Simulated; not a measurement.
# Cu2W2O8, PBE +U: a self-consistent calculation at fixed positions

Program: an electronic-structure code (development build), plane waves with its own PAW datasets. The cell matches entry 1008036 of the Crystallography Open Database, at 0.985 times its volume per atom.

## Input

Lengths are in Å, energies in eV and positions fractional. Keys for the starting density, mixing and convergence are left out.

```yaml
crystal:
  lattice:
    - [4.67340834, 0.0, 0.0]
    - [0.72795868, 5.7543007, 0.0]
    - [-0.20646426, -0.1129344, 4.84402895]
  atoms:
    - { symbol: Cu, position: [0.4962, 0.6621, 0.2362] }
    - { symbol: Cu, position: [0.5038, 0.3379, 0.7638] }
    - { symbol: W, position: [0.0166, 0.1745, 0.267] }
    - { symbol: W, position: [0.9834, 0.8255, 0.733] }
    - { symbol: O, position: [0.2481, 0.3556, 0.4171] }
    - { symbol: O, position: [0.7519, 0.6444, 0.5829] }
    - { symbol: O, position: [0.2243, 0.8769, 0.4324] }
    - { symbol: O, position: [0.7757, 0.1231, 0.5676] }
    - { symbol: O, position: [0.7293, 0.3859, 0.0956] }
    - { symbol: O, position: [0.2707, 0.6141, 0.9044] }
    - { symbol: O, position: [0.7845, 0.9036, 0.0512] }
    - { symbol: O, position: [0.2155, 0.0964, 0.9488] }
kpoints:
  mp_grid: { grid: [4, 3, 4], shift: [0.0, 0.0, 0.0] }
magnetization:
  spin_polarized: true
scf:
  occupations: { method: cold, width: 0.1422 }
hamiltonian:
  pseudopotentials: { kind: paw }
  xc: pbe
  hubbard:
    projectors: atomic
    sites: [{ species: Cu, l: d, u: 7.46, j: 0.44 }]
total_charge: -2
basis:
  ecutwfc: 420
```

## Result

- Free energy: -38533.7635 eV per cell, -3211.1470 eV per atom (its zero depends on the PAW datasets)
- Energy extrapolated to zero smearing: -38533.7635 eV per cell
- Valence electrons: 116
- k-points at the start of the run: 26
- Spin: collinear, with every site's spin moment under 0.01 μB

Electrons near each atom are the smooth valence density's integral over a sphere (radii in Å: Cu 1.40, W 1.40, O 0.95). The spheres may overlap, only waves up to 11 Å⁻¹ are summed, and the values aren't ionic charges.

| Atom | Electrons |
|---|---|
| Cu 1 | 19.34 |
| Cu 2 | 19.34 |
| W 3 | 13.96 |
| W 4 | 13.96 |
| O 5 | 5.88 |
| O 6 | 5.88 |
| O 7 | 5.88 |
| O 8 | 5.88 |
| O 9 | 5.82 |
| O 10 | 5.82 |
| O 11 | 5.81 |
| O 12 | 5.81 |

Long-wave Fourier components of the smooth valence density, as its integral over the cell times exp(-iG·r), in electrons:

| h k l | d, Å | Re | Im |
|---|---|---|---|
| 0 1 0 | 5.753 | -6.17 | 0.00 |
| 0 0 1 | 4.844 | 0.79 | 0.00 |
| 1 0 0 | 4.633 | -10.6 | 0.00 |
| 1 1 0 | 3.850 | 27.8 | 0.00 |
| 0 1 -1 | 3.749 | -10.3 | 0.00 |
| 0 1 1 | 3.663 | 6.63 | 0.00 |
| 1 0 -1 | 3.416 | -2.21 | 0.00 |
| 1 -1 0 | 3.407 | 28.0 | 0.00 |
| 1 0 1 | 3.284 | -7.51 | 0.00 |
| 1 1 -1 | 3.087 | 41.4 | 0.00 |
| 1 1 1 | 2.946 | -34.8 | 0.00 |
| 0 2 0 | 2.876 | -18.6 | 0.00 |
| 1 -1 -1 | 2.807 | -31.9 | 0.00 |
| 1 -1 1 | 2.767 | 33.9 | 0.00 |

This state isn't known to be the ground state.
